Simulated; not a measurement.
# Se4VMo2, PBE with spin-orbit coupling: a self-consistent calculation at fixed positions

Program: an electronic-structure code (development build), plane waves with its own PAW datasets. The cell is a known structure type with other elements put in, at an estimated volume. It was generated, and needn't be a real material.

## Input

Lengths are in Å, energies in eV and positions fractional. Keys for the starting density, mixing and convergence are left out.

```yaml
crystal:
  lattice:
    - [0.0, 3.354216, 0.0]
    - [6.166325, 0.0, 0.0]
    - [-2.776111, 1.677108, -6.040366]
  atoms:
    - { symbol: Se, position: [0.3675, 0.9726, 0.265] }
    - { symbol: Se, position: [0.6325, 0.0274, 0.735] }
    - { symbol: V, position: [0.0, 0.0, 0.0], spin: 2, spin_axis: [-0.40491, 0.24462, -0.88103] }
    - { symbol: Se, position: [0.8938, 0.4493, 0.2124] }
    - { symbol: Se, position: [0.1062, 0.5507, 0.7876] }
    - { symbol: Mo, position: [0.2561, 0.6904, 0.4878], spin: 2, spin_axis: [-0.40491, 0.24462, -0.88103] }
    - { symbol: Mo, position: [0.7439, 0.3096, 0.5122], spin: 2, spin_axis: [-0.40491, 0.24462, -0.88103] }
kpoints:
  mp_grid: { grid: [6, 3, 3], shift: [0.0, 0.5, 0.5] }
magnetization:
  noncollinear: true
  spin_orbit: true
scf:
  occupations: { method: fermi_dirac }
hamiltonian:
  pseudopotentials: { kind: paw_fr }
  xc: pbe
basis:
  ecutwfc: 420
```

## Result

- Free energy: -34707.2259 eV per cell, -4958.1751 eV per atom (its zero depends on the PAW datasets)
- Energy extrapolated to zero smearing: -34707.1567 eV per cell
- Valence electrons: 105
- k-points at the start of the run: 28
- Spin: spinor wavefunctions
- Total spin moment of the cell: about (-2.0, 0.0, 0.6) μB

Electrons near each atom are the smooth valence density's integral over a sphere (radii in Å: Se 1.40, V 1.40, Mo 1.40). The spheres may overlap, only waves up to 11 Å⁻¹ are summed, and the values aren't ionic charges. The spin moments are the program's own, under a smooth weight round each atom that overlaps its neighbours', so an atom can show some of a neighbour's spin and they needn't add up to the total.

| Atom | Electrons | Spin moment (x, y, z), μB |
|---|---|---|
| Se 1 | 15.27 | -0.02, 0.00, 0.01 |
| Se 2 | 15.27 | -0.02, 0.00, 0.01 |
| V 3 | 12.40 | -1.48, 0.02, 0.42 |
| Se 4 | 15.36 | -0.01, 0.00, 0.01 |
| Se 5 | 15.36 | -0.01, 0.00, 0.01 |
| Mo 6 | 12.85 | -0.07, 0.00, 0.02 |
| Mo 7 | 12.85 | -0.07, 0.00, 0.02 |

Long-wave Fourier components of the smooth valence density, as its integral over the cell times exp(-iG·r), in electrons:

| h k l | d, Å | Re | Im |
|---|---|---|---|
| 0 0 1 | 6.040 | -8.24 | 0.00 |
| 0 1 0 | 5.603 | 3.69 | 0.00 |
| 0 1 -1 | 5.377 | 12.8 | 0.00 |
| 0 1 1 | 3.451 | 6.32 | 0.00 |
| 0 1 -2 | 3.295 | 6.29 | 0.00 |
| 1 0 0 | 3.232 | 10.7 | 0.00 |
| 1 0 1 | 3.232 | 10.7 | 0.00 |
| 0 2 -1 | 3.079 | 2.77 | 0.00 |
| 0 0 2 | 3.020 | -17.2 | 0.00 |
| 1 1 0 | 2.946 | -0.83 | 0.00 |
| 1 -1 1 | 2.946 | -0.83 | 0.00 |
| 0 2 0 | 2.801 | 33.8 | 0.00 |
| 0 2 -2 | 2.689 | -40.8 | 0.00 |
| 1 1 1 | 2.673 | -39.4 | 0.00 |

This state isn't known to be the ground state.
